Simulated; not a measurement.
# Nb4O12K4, PBE +U: a self-consistent calculation at fixed positions

Program: an electronic-structure code (development build), plane waves with its own PAW datasets. The cell is a crystal's, with a point defect. It was generated, and needn't be a real material.

## Input

Lengths are in Å, energies in eV and positions fractional. Keys for the starting density, mixing and convergence are left out.

```yaml
crystal:
  lattice:
    - [3.99825173, 3.99825173, 0.0]
    - [-3.99825173, 3.99825173, 0.0]
    - [0.0, 0.0, 7.99650347]
  atoms:
    - { symbol: Nb, position: [0.0, 0.0, 0.0] }
    - { symbol: Nb, position: [0.0, 0.0, 0.5] }
    - { symbol: Nb, position: [0.5, 0.5, 0.0] }
    - { symbol: Nb, position: [0.5, 0.5, 0.5] }
    - { symbol: O, position: [0.263840726, 0.736159274, 0.0] }
    - { symbol: O, position: [0.25, 0.75, 0.5] }
    - { symbol: O, position: [0.736159274, 0.263840726, 0.0] }
    - { symbol: O, position: [0.75, 0.25, 0.5] }
    - { symbol: O, position: [0.263840726, 0.263840726, 0.0] }
    - { symbol: O, position: [0.25, 0.25, 0.5] }
    - { symbol: O, position: [0.736159274, 0.736159274, 0.0] }
    - { symbol: O, position: [0.75, 0.75, 0.5] }
    - { symbol: O, position: [0.0, 0.0, 0.263840726] }
    - { symbol: O, position: [0.0, 0.0, 0.736159274] }
    - { symbol: O, position: [0.5, 0.5, 0.25] }
    - { symbol: O, position: [0.5, 0.5, 0.75] }
    - { symbol: K, position: [0.5, 0.0, 0.25] }
    - { symbol: K, position: [0.5, 0.0, 0.75] }
    - { symbol: K, position: [0.0, 0.5, 0.25] }
    - { symbol: K, position: [0.0, 0.5, 0.75] }
kpoints:
  mp_grid: { grid: [3, 3, 3], shift: [0.5, 0.5, 0.5] }
magnetization:
  spin_polarized: true
  initial_magnetization: 1.0
scf:
  occupations: { method: fermi_dirac }
hamiltonian:
  pseudopotentials: { kind: paw }
  xc: pbe
  hubbard:
    projectors: all-electron-ortho-atomic
    sites: [{ species: Nb, l: d, u_eff: 4.84 }]
basis:
  ecutwfc: 420
total_charge: -1
```

## Result

- Free energy: -31157.7860 eV per cell, -1557.8893 eV per atom (its zero depends on the PAW datasets)
- Energy extrapolated to zero smearing: -31157.7857 eV per cell
- Valence electrons: 161
- k-points at the start of the run: 14 (the crystal's symmetry wasn't imposed)
- Spin: collinear
- Total spin moment of the cell: about 1.0 μB

Electrons near each atom are the smooth valence density's integral over a sphere (radii in Å: Nb 1.40, O 0.95, K 1.40). The spheres may overlap, only waves up to 11 Å⁻¹ are summed, and the values aren't ionic charges. The spin moments are the program's own, from other spheres that don't overlap.

| Atom | Electrons | Spin moment, μB |
|---|---|---|
| Nb 1 | 11.39 | 0.51 |
| Nb 2 | 12.25 | 0.03 |
| Nb 3 | 12.59 | 0.02 |
| Nb 4 | 11.89 | 0.01 |
| O 5 | 5.82 | -0.01 |
| O 6 | 5.80 | 0.00 |
| O 7 | 5.82 | -0.01 |
| O 8 | 5.80 | 0.00 |
| O 9 | 5.82 | -0.01 |
| O 10 | 5.80 | 0.00 |
| O 11 | 5.82 | -0.01 |
| O 12 | 5.80 | 0.00 |
| O 13 | 5.81 | -0.01 |
| O 14 | 5.81 | -0.01 |
| O 15 | 5.80 | 0.00 |
| O 16 | 5.80 | 0.00 |
| K 17 | 7.95 | 0.00 |
| K 18 | 7.95 | 0.00 |
| K 19 | 7.95 | 0.00 |
| K 20 | 7.95 | 0.00 |

Long-wave Fourier components of the smooth valence density, as its integral over the cell times exp(-iG·r), in electrons:

| h k l | d, Å | Re | Im |
|---|---|---|---|
| 0 0 1 | 7.997 | -0.98 | 0.00 |
| 0 1 0 | 5.654 | -1.94 | 0.00 |
| 1 0 0 | 5.654 | -2.00 | 0.00 |
| 0 1 1 | 4.617 | -2.83 | 0.00 |
| 0 1 -1 | 4.617 | -2.83 | 0.00 |
| 1 0 1 | 4.617 | -2.87 | 0.00 |
| 1 0 -1 | 4.617 | -2.87 | 0.00 |
| 0 0 2 | 3.998 | 29.6 | 0.00 |
| 1 1 0 | 3.998 | 29.7 | 0.00 |
| 1 -1 0 | 3.998 | 29.7 | 0.00 |
| 1 1 1 | 3.576 | -0.66 | 0.00 |
| 1 1 -1 | 3.576 | -0.66 | 0.00 |
| 1 -1 1 | 3.576 | -0.66 | 0.00 |
| 1 -1 -1 | 3.576 | -0.66 | 0.00 |

This state isn't known to be the ground state.
